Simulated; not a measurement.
# ReF6Rb2, a composed functional: a self-consistent calculation at fixed positions

Program: an electronic-structure code (development build), plane waves with its own PAW datasets. The cell matches entry 2242481 of the Crystallography Open Database, at 1.025 times its volume per atom.

## Input

Lengths are in Å, energies in eV and positions fractional. Keys for the starting density, mixing and convergence are left out.

```yaml
crystal:
  lattice:
    - [3.020809, 5.232191, 0.0]
    - [-3.020809, 5.232191, 0.0]
    - [0.0, 0.0, 4.75629]
  atoms:
    - { symbol: Re, position: [0.0, 0.0, 0.0] }
    - { symbol: F, position: [0.3151, 0.8425, 0.2231] }
    - { symbol: F, position: [0.8424, 0.3151, 0.2231] }
    - { symbol: F, position: [0.8425, 0.8424, 0.2231] }
    - { symbol: F, position: [0.1576, 0.1575, 0.7769] }
    - { symbol: F, position: [0.1575, 0.6849, 0.7769] }
    - { symbol: F, position: [0.6849, 0.1576, 0.7769] }
    - { symbol: Rb, position: [0.3333, 0.3334, 0.2971] }
    - { symbol: Rb, position: [0.6667, 0.6666, 0.7029] }
kpoints:
  mp_grid: { grid: [4, 4, 4], shift: [0.0, 0.0, 0.5] }
magnetization:
  spin_polarized: false
scf:
  occupations: { method: fermi_dirac }
  lower_state_search: "off"
hamiltonian:
  pseudopotentials: { kind: paw }
  xc: { exchange: b88, correlation: lda }
basis:
  ecutwfc: 420
```

## Result

- Free energy: -22558.0855 eV per cell, -2506.4539 eV per atom (its zero depends on the PAW datasets)
- Energy extrapolated to zero smearing: -22557.8836 eV per cell
- Valence electrons: 75
- k-points at the start of the run: 20
- Spin: not polarised

Electrons near each atom are the smooth valence density's integral over a sphere (radii in Å: Re 1.40, F 0.96, Rb 1.40). The spheres may overlap, only waves up to 11 Å⁻¹ are summed, and the values aren't ionic charges.

| Atom | Electrons |
|---|---|
| Re 1 | 14.13 |
| F 2 | 6.75 |
| F 3 | 6.75 |
| F 4 | 6.75 |
| F 5 | 6.75 |
| F 6 | 6.75 |
| F 7 | 6.75 |
| Rb 8 | 7.46 |
| Rb 9 | 7.46 |

Long-wave Fourier components of the smooth valence density, as its integral over the cell times exp(-iG·r), in electrons:

| h k l | d, Å | Re | Im |
|---|---|---|---|
| 0 1 0 | 5.232 | 14.2 | 0.00 |
| 1 0 0 | 5.232 | 14.2 | 0.00 |
| 1 1 0 | 5.232 | 14.2 | 0.00 |
| 0 0 1 | 4.756 | 14.0 | 0.00 |
| 0 1 1 | 3.519 | 12.6 | 0.00 |
| 0 1 -1 | 3.519 | 11.6 | 0.00 |
| 1 0 1 | 3.519 | 12.6 | 0.00 |
| 1 0 -1 | 3.519 | 11.6 | 0.00 |
| 1 1 1 | 3.519 | 11.6 | 0.00 |
| 1 1 -1 | 3.519 | 12.6 | 0.00 |
| 1 -1 0 | 3.021 | 5.87 | -0.01 |
| 1 2 0 | 3.021 | 5.87 | -0.01 |
| 2 1 0 | 3.021 | 5.87 | 0.01 |
| 0 2 0 | 2.616 | -11.5 | 0.00 |

This state isn't known to be the ground state.
